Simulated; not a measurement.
# Tl2Ag2K4, PBE: a self-consistent calculation at fixed positions

Program: an electronic-structure code (development build), plane waves with its own PAW datasets. The cell is a known structure type with other elements put in, at an estimated volume. It was generated, and needn't be a real material.

## Input

Lengths are in Å, energies in eV and positions fractional. Keys for the starting density, mixing and convergence are left out.

```yaml
crystal:
  lattice:
    - [5.194947, 4.122505, 0.0]
    - [5.194947, -4.122505, 0.0]
    - [0.0, 0.0, -6.228033]
  atoms:
    - { symbol: Tl, position: [0.2302, 0.7698, 0.75] }
    - { symbol: Tl, position: [0.7698, 0.2302, 0.25] }
    - { symbol: Ag, position: [0.496, 0.496, 0.0] }
    - { symbol: Ag, position: [0.504, 0.504, 0.5] }
    - { symbol: K, position: [0.678, 0.976, 0.737] }
    - { symbol: K, position: [0.322, 0.024, 0.237] }
    - { symbol: K, position: [0.976, 0.678, 0.263] }
    - { symbol: K, position: [0.024, 0.322, 0.763] }
kpoints:
  mp_grid: { grid: [3, 3, 3], shift: [0.0, 0.0, 0.0] }
magnetization:
  spin_polarized: false
scf:
  occupations: { method: fermi_dirac, width: 0.0107 }
  lower_state_search: "off"
hamiltonian:
  pseudopotentials: { kind: paw }
  xc: pbe
basis:
  ecutwfc: 420
```

## Result

- Free energy: -44220.1102 eV per cell, -5527.5138 eV per atom (its zero depends on the PAW datasets)
- Energy extrapolated to zero smearing: -44220.1088 eV per cell
- Valence electrons: 100
- k-points at the start of the run: 8
- Spin: not polarised

Electrons near each atom are the smooth valence density's integral over a sphere (radii in Å: Tl 1.40, Ag 1.40, K 1.40). The spheres may overlap, only waves up to 11 Å⁻¹ are summed, and the values aren't ionic charges.

| Atom | Electrons |
|---|---|
| Tl 1 | 11.37 |
| Tl 2 | 11.37 |
| Ag 3 | 18.05 |
| Ag 4 | 18.05 |
| K 5 | 7.85 |
| K 6 | 7.85 |
| K 7 | 7.85 |
| K 8 | 7.85 |

Long-wave Fourier components of the smooth valence density, as its integral over the cell times exp(-iG·r), in electrons:

| h k l | d, Å | Re | Im |
|---|---|---|---|
| 0 1 0 | 6.458 | -23.4 | 0.00 |
| 1 0 0 | 6.458 | -23.4 | 0.00 |
| 1 1 0 | 5.195 | 37.7 | 0.00 |
| 0 1 1 | 4.483 | -9.16 | -1.91 |
| 0 1 -1 | 4.483 | 9.16 | -1.91 |
| 1 0 1 | 4.483 | 9.16 | -1.91 |
| 1 0 -1 | 4.483 | -9.16 | -1.91 |
| 1 -1 0 | 4.122 | 5.30 | 0.00 |
| 1 1 1 | 3.989 | 0.00 | -0.13 |
| 1 1 -1 | 3.989 | 0.00 | -0.13 |
| 1 -1 1 | 3.438 | -17.4 | 0.00 |
| 1 -1 -1 | 3.438 | 17.4 | 0.00 |
| 0 2 0 | 3.229 | 15.8 | 0.00 |
| 2 0 0 | 3.229 | 15.8 | 0.00 |

This state isn't known to be the ground state.
